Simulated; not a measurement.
# VF6Cs2Tl, a composed functional: a self-consistent calculation at fixed positions

Program: an electronic-structure code (development build), plane waves with its own PAW datasets. The cell is a slab in vacuum. It was generated, and needn't be a real material.

## Input

Lengths are in Å, energies in eV and positions fractional. Keys for the starting density, mixing and convergence are left out.

```yaml
crystal:
  lattice:
    - [6.70886, 0.0, 0.0]
    - [-3.344505, -5.855679, 0.0]
    - [0.0, 0.0, 21.05272651]
  atoms:
    - { symbol: V, position: [0.793856, 0.228905, 0.52721623] }
    - { symbol: F, position: [0.912761, 0.062489, 0.59518336] }
    - { symbol: F, position: [0.955985, 0.540628, 0.58278307] }
    - { symbol: F, position: [0.6575, 0.331382, 0.48031823] }
    - { symbol: F, position: [0.642873, 0.921653, 0.48466615] }
    - { symbol: F, position: [0.040477, 0.336274, 0.47523708] }
    - { symbol: F, position: [0.48117, 0.092082, 0.58511083] }
    - { symbol: Cs, position: [0.470064, 0.558589, 0.59625182] }
    - { symbol: Cs, position: [0.124279, 0.901203, 0.46827263] }
    - { symbol: Tl, position: [0.437029, 0.561914, 0.40374818] }
kpoints:
  mp_grid: { grid: [3, 3, 1], shift: [0.5, 0.5, 0.0] }
magnetization:
  spin_polarized: false
scf:
  occupations: { method: gaussian, width: 0.0742 }
  lower_state_search: "off"
hamiltonian:
  pseudopotentials: { kind: paw }
  xc: { exchange: b88, correlation: lda }
efield:
  axis: 3
  dipole_correction: true
basis:
  ecutwfc: 420
```

## Result

- Free energy: -30962.9296 eV per cell, -3096.2930 eV per atom (its zero depends on the PAW datasets)
- Energy extrapolated to zero smearing: -30962.8910 eV per cell
- Valence electrons: 86
- k-points at the start of the run: 5
- Spin: not polarised

Electrons near each atom are the smooth valence density's integral over a sphere (radii in Å: V 1.40, F 0.96, Cs 1.40, Tl 1.40). The spheres may overlap, only waves up to 11 Å⁻¹ are summed, and the values aren't ionic charges.

| Atom | Electrons |
|---|---|
| V 1 | 13.01 |
| F 2 | 6.64 |
| F 3 | 6.64 |
| F 4 | 6.78 |
| F 5 | 6.70 |
| F 6 | 6.75 |
| F 7 | 6.65 |
| Cs 8 | 6.68 |
| Cs 9 | 6.68 |
| Tl 10 | 11.12 |

Long-wave Fourier components of the smooth valence density, as its integral over the cell times exp(-iG·r), in electrons:

| h k l | d, Å | Re | Im |
|---|---|---|---|
| 0 0 1 | 21.053 | -77.5 | 6.69 |
| 0 0 2 | 10.526 | 55.6 | -10.8 |
| 0 0 3 | 7.018 | -28.6 | 10.7 |
| 0 1 0 | 5.856 | -4.45 | -13.8 |
| 1 0 0 | 5.826 | -4.30 | 14.5 |
| 1 -1 0 | 5.817 | -9.39 | 13.6 |
| 0 1 1 | 5.641 | 7.44 | 19.0 |
| 0 1 -1 | 5.641 | -2.02 | 8.92 |
| 1 0 1 | 5.615 | -3.33 | -9.95 |
| 1 0 -1 | 5.615 | 8.34 | -19.1 |
| 1 -1 1 | 5.607 | 12.8 | -17.3 |
| 1 -1 -1 | 5.607 | 8.52 | -6.17 |
| 0 0 4 | 5.263 | 5.60 | -6.15 |
| 0 1 2 | 5.117 | -6.46 | -22.2 |

This state isn't known to be the ground state.
